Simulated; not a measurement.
# F8W2Mn2, a composed functional: a self-consistent calculation at fixed positions

Program: an electronic-structure code (development build), plane waves with its own PAW datasets. The cell is a known structure type with other elements put in, at an estimated volume. It was generated, and needn't be a real material.

## Input

Lengths are in Å, energies in eV and positions fractional. Keys for the starting density, mixing and convergence are left out.

```yaml
crystal:
  lattice:
    - [5.17989933, 0.0, 0.0]
    - [0.0, 6.1749023, 0.0]
    - [-0.11034589, 0.0, 5.35733757]
  atoms:
    - { symbol: F, position: [0.2524, 0.3707, 0.3918] }
    - { symbol: F, position: [0.7476, 0.3707, 0.1082] }
    - { symbol: F, position: [0.7476, 0.6293, 0.6082] }
    - { symbol: F, position: [0.2524, 0.6293, 0.8918] }
    - { symbol: F, position: [0.2132, 0.1026, 0.9394] }
    - { symbol: F, position: [0.7868, 0.1026, 0.5606] }
    - { symbol: F, position: [0.7868, 0.8974, 0.0606] }
    - { symbol: F, position: [0.2132, 0.8974, 0.4394] }
    - { symbol: W, position: [0.0, 0.1853, 0.25] }
    - { symbol: W, position: [0.0, 0.8147, 0.75] }
    - { symbol: Mn, position: [0.5, 0.6866, 0.25] }
    - { symbol: Mn, position: [0.5, 0.3134, 0.75] }
kpoints:
  mp_grid: { grid: [4, 3, 4], shift: [0.0, 0.5, 0.5] }
magnetization:
  spin_polarized: false
scf:
  occupations: { method: methfessel_paxton, width: 0.0745 }
  lower_state_search: "off"
hamiltonian:
  pseudopotentials: { kind: paw }
  xc:
    exchange: { pbe: { weight: 1.0, kappa: 1.015, mu: 0.1196 } }
    correlation: pbesol
basis:
  ecutwfc: 420
```

## Result

- Free energy: -34627.7915 eV per cell, -2885.6493 eV per atom (its zero depends on the PAW datasets)
- Energy extrapolated to zero smearing: -34627.7906 eV per cell
- Valence electrons: 114
- k-points at the start of the run: 16
- Spin: not polarised

Electrons near each atom are the smooth valence density's integral over a sphere (radii in Å: F 0.96, W 1.40, Mn 1.40). The spheres may overlap, only waves up to 11 Å⁻¹ are summed, and the values aren't ionic charges.

| Atom | Electrons |
|---|---|
| F 1 | 6.73 |
| F 2 | 6.73 |
| F 3 | 6.73 |
| F 4 | 6.73 |
| F 5 | 6.69 |
| F 6 | 6.69 |
| F 7 | 6.69 |
| F 8 | 6.69 |
| W 9 | 12.79 |
| W 10 | 12.79 |
| Mn 11 | 13.94 |
| Mn 12 | 13.94 |

Long-wave Fourier components of the smooth valence density, as its integral over the cell times exp(-iG·r), in electrons:

| h k l | d, Å | Re | Im |
|---|---|---|---|
| 0 1 0 | 6.175 | 1.67 | 0.00 |
| 1 0 0 | 5.179 | 1.24 | 0.00 |
| 0 1 1 | 4.047 | -0.83 | 0.00 |
| 0 1 -1 | 4.047 | 0.83 | 0.00 |
| 1 1 0 | 3.968 | 21.3 | 0.00 |
| 1 -1 0 | 3.968 | 21.3 | 0.00 |
| 1 1 -1 | 3.213 | 33.5 | 0.00 |
| 1 -1 -1 | 3.213 | -33.5 | 0.00 |
| 1 1 1 | 3.165 | -32.2 | 0.00 |
| 1 -1 1 | 3.165 | 32.2 | 0.00 |
| 0 2 0 | 3.087 | -20.2 | 0.00 |
| 0 0 2 | 2.679 | -13.4 | 0.00 |
| 0 2 1 | 2.675 | -3.06 | 0.00 |
| 0 2 -1 | 2.675 | 3.06 | 0.00 |

This state isn't known to be the ground state.
